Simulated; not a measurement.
# Mg4Ni4Ge4, PBE: a self-consistent calculation at fixed positions

Program: an electronic-structure code (development build), plane waves with its own PAW datasets. The cell is disordered. It was generated, and needn't be a real material.

## Input

Lengths are in Å, energies in eV and positions fractional. Keys for the starting density, mixing and convergence are left out.

```yaml
crystal:
  lattice:
    - [6.237485, 0.0309, -0.636472]
    - [0.47135, 5.895137, 0.48689]
    - [-0.880097, -0.611806, 5.26789]
  atoms:
    - { symbol: Mg, position: [0.572871, 0.836963, 0.74201] }
    - { symbol: Mg, position: [0.042774, 0.324813, 0.23133] }
    - { symbol: Mg, position: [0.103924, 0.142938, 0.772012] }
    - { symbol: Mg, position: [0.40469, 0.940689, 0.150717] }
    - { symbol: Ni, position: [0.816392, 0.482437, 0.676229] }
    - { symbol: Ni, position: [0.367491, 0.428538, 0.056031] }
    - { symbol: Ni, position: [0.753655, 0.131845, 0.398641] }
    - { symbol: Ni, position: [0.717675, 0.622568, 0.227649] }
    - { symbol: Ge, position: [0.411357, 0.217728, 0.535152] }
    - { symbol: Ge, position: [0.95509, 0.890444, 0.107776] }
    - { symbol: Ge, position: [0.682454, 0.221856, 0.939942] }
    - { symbol: Ge, position: [0.25291, 0.670617, 0.406082] }
kpoints:
  mp_grid: { grid: [3, 3, 4], shift: [0.5, 0.5, 0.5] }
magnetization:
  spin_polarized: false
scf:
  occupations: { method: methfessel_paxton, width: 0.0176 }
  lower_state_search: "off"
hamiltonian:
  pseudopotentials: { kind: paw }
  xc: pbe
basis:
  ecutwfc: 420
```

## Result

- Free energy: -48230.5459 eV per cell, -4019.2122 eV per atom (its zero depends on the PAW datasets)
- Energy extrapolated to zero smearing: -48230.5459 eV per cell
- Valence electrons: 168
- k-points at the start of the run: 18
- Spin: not polarised

Electrons near each atom are the smooth valence density's integral over a sphere (radii in Å: Mg 1.40, Ni 1.38, Ge 1.40). The spheres may overlap, only waves up to 11 Å⁻¹ are summed, and the values aren't ionic charges.

| Atom | Electrons |
|---|---|
| Mg 1 | 9.29 |
| Mg 2 | 9.47 |
| Mg 3 | 9.22 |
| Mg 4 | 9.32 |
| Ni 5 | 17.48 |
| Ni 6 | 17.56 |
| Ni 7 | 17.72 |
| Ni 8 | 17.51 |
| Ge 9 | 13.19 |
| Ge 10 | 13.16 |
| Ge 11 | 13.36 |
| Ge 12 | 13.02 |

Long-wave Fourier components of the smooth valence density, as its integral over the cell times exp(-iG·r), in electrons:

| h k l | d, Å | Re | Im |
|---|---|---|---|
| 1 0 0 | 6.036 | -11.1 | 22.8 |
| 0 1 0 | 5.915 | -9.47 | -19.4 |
| 0 0 1 | 5.185 | 2.78 | -22.5 |
| 1 0 -1 | 4.564 | 2.63 | -2.02 |
| 1 1 0 | 4.371 | 4.34 | 1.32 |
| 1 -1 0 | 4.092 | -0.66 | -1.56 |
| 0 1 -1 | 3.952 | -14.8 | 1.31 |
| 0 1 1 | 3.848 | 12.8 | 3.77 |
| 1 1 -1 | 3.749 | -11.0 | 15.1 |
| 1 0 1 | 3.507 | -4.87 | -5.37 |
| 1 -1 -1 | 3.492 | 13.7 | 7.63 |
| 1 1 1 | 3.044 | 19.7 | -3.22 |
| 2 0 0 | 3.018 | -25.4 | 16.4 |
| 1 -1 1 | 2.990 | 33.4 | -5.38 |

This state isn't known to be the ground state.
